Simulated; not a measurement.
# PbPrPt, a composed functional: a self-consistent calculation at fixed positions

Program: an electronic-structure code (development build), plane waves with its own PAW datasets. The cell is a known structure type with other elements put in, at an estimated volume. It was generated, and needn't be a real material.

## Input

Lengths are in Å, energies in eV and positions fractional. Keys for the starting density, mixing and convergence are left out.

```yaml
crystal:
  lattice:
    - [0.0, 3.490939, 3.490939]
    - [3.490939, 0.0, 3.490939]
    - [3.490939, 3.490939, 0.0]
  atoms:
    - { symbol: Pb, position: [0.5, 0.5, 0.5] }
    - { symbol: Pr, position: [0.0, 0.0, 0.0] }
    - { symbol: Pt, position: [0.25, 0.25, 0.25] }
kpoints:
  mp_grid: { grid: [3, 3, 3], shift: [0, 0, 0] }
magnetization:
  spin_polarized: false
scf:
  occupations: { method: fermi_dirac, width: 0.0159 }
hamiltonian:
  pseudopotentials: { kind: paw }
  xc: { exchange: pbesol, correlation: pbesol, exx: { coeff: 0.118 } }
basis:
  ecutwfc: 420
```

## Result

The hybrid ran on the mesh above. Its free energy and density were then corrected to a 5×5×5 mesh, by adding the change that a PBEsol run showed between the two meshes.

- Free energy: -31031.9639 eV per cell, -10343.9880 eV per atom (its zero depends on the PAW datasets)
- Valence electrons: 45
- Spin: not polarised

Electrons near each atom are the smooth valence density's integral over a sphere (radii in Å: Pb 1.40, Pr 1.40, Pt 1.40). The spheres may overlap, only waves up to 11 Å⁻¹ are summed, and the values aren't ionic charges.

| Atom | Electrons |
|---|---|
| Pb 1 | 12.05 |
| Pr 2 | 10.34 |
| Pt 3 | 16.94 |

Long-wave Fourier components of the smooth valence density, as the integral over the cell of the density times exp(-iG·r), in electrons:

| h k l | d, Å | Re | Im |
|---|---|---|---|
| 0 0 1 | 4.031 | -1.86 | -13.5 |
| 0 1 0 | 4.031 | -1.88 | -13.6 |
| 1 0 0 | 4.031 | -1.87 | -13.5 |
| 1 1 1 | 4.031 | -1.87 | 13.6 |
| 0 1 1 | 3.491 | 3.01 | 0.00 |
| 1 0 1 | 3.491 | 3.00 | 0.01 |
| 1 1 0 | 3.491 | 3.01 | -0.01 |
| 0 1 -1 | 2.469 | 18.6 | 0.02 |
| 1 0 -1 | 2.469 | 18.6 | 0.00 |
| 1 1 2 | 2.469 | 18.6 | 0.00 |
| 1 2 1 | 2.469 | 18.6 | 0.00 |
| 1 -1 0 | 2.469 | 18.6 | -0.01 |
| 2 1 1 | 2.469 | 18.6 | 0.00 |
| 0 1 2 | 2.105 | -1.81 | 6.83 |

A later search on this cell and these settings reached a state 105 meV per atom lower, so the state above isn't the ground state. Spin polarisation was switched off, and a magnetic state may lie much lower.
